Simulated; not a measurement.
# N2C2BH5, LC-ωPBE: a self-consistent calculation at fixed positions

Program: an electronic-structure code (development build), plane waves with its own PAW datasets. The system is an isolated atom, molecule or cluster in a periodic box.

## Input

Lengths are in Å, energies in eV and positions fractional. Keys for the starting density, mixing and convergence are left out.

```yaml
crystal:
  lattice:
    - [16.930737, 0.0, 0.0]
    - [0.0, 13.140415, 0.0]
    - [0.0, 0.0, 12.945512]
  atoms:
    - { symbol: "N", position: [0.576459618, 0.518835074, 0.468329517] }
    - { symbol: C, position: [0.654380129, 0.478127728, 0.490128341] }
    - { symbol: "N", position: [0.537227087, 0.528413959, 0.562876809] }
    - { symbol: C, position: [0.4601889, 0.509803484, 0.572812921] }
    - { symbol: B, position: [0.382013316, 0.491481639, 0.57952471] }
    - { symbol: H, position: [0.586195082, 0.591589131, 0.436682619] }
    - { symbol: H, position: [0.650036157, 0.408410869, 0.527728153] }
    - { symbol: H, position: [0.681893519, 0.530786302, 0.53921627] }
    - { symbol: H, position: [0.68302098, 0.469920794, 0.414559771] }
    - { symbol: H, position: [0.31697902, 0.477219152, 0.585440229] }
kpoints:
  mp_grid: { grid: [1, 1, 1], shift: [0, 0, 0] }
magnetization:
  spin_polarized: false
scf:
  occupations: { method: gaussian, width: 0.0463 }
hamiltonian:
  pseudopotentials: { kind: paw }
  xc: lc_wpbe
basis:
  ecutwfc: 420
```

## Result

- Free energy: -1503.3809 eV per cell, -150.3381 eV per atom (its zero depends on the PAW datasets)
- Valence electrons: 26
- k-points at the start of the run: 1
- Spin: not polarised

Electrons near each atom are the smooth valence density's integral over a sphere (radii in Å: N 1.02, C 1.06, B 1.15, H 0.66). The spheres may overlap, only waves up to 11 Å⁻¹ are summed, and the values aren't ionic charges.

| Atom | Electrons |
|---|---|
| N 1 | 5.55 |
| C 2 | 4.84 |
| N 3 | 5.32 |
| C 4 | 4.48 |
| B 5 | 3.40 |
| H 6 | 0.90 |
| H 7 | 0.95 |
| H 8 | 0.94 |
| H 9 | 0.87 |
| H 10 | 0.82 |

Long-wave Fourier components of the smooth valence density, as its integral over the cell times exp(-iG·r), in electrons:

| h k l | d, Å | Re | Im |
|---|---|---|---|
| 1 0 0 | 16.931 | -20.1 | 5.90 |
| 0 1 0 | 13.140 | -24.8 | 0.82 |
| 0 0 1 | 12.945 | -23.6 | 3.84 |
| 1 1 0 | 10.381 | 19.2 | -6.73 |
| 1 -1 0 | 10.381 | 19.2 | -4.31 |
| 1 0 1 | 10.284 | 20.3 | -9.27 |
| 1 0 -1 | 10.284 | 16.0 | -2.54 |
| 0 1 1 | 9.222 | 22.4 | -4.43 |
| 0 1 -1 | 9.222 | 22.7 | 2.99 |
| 2 0 0 | 8.465 | 7.62 | -7.43 |
| 1 1 1 | 8.099 | -19.3 | 9.77 |
| 1 1 -1 | 8.099 | -15.5 | 3.46 |
| 1 -1 1 | 8.099 | -19.6 | 7.83 |
| 1 -1 -1 | 8.099 | -15.1 | 1.10 |

This state isn't known to be the ground state.
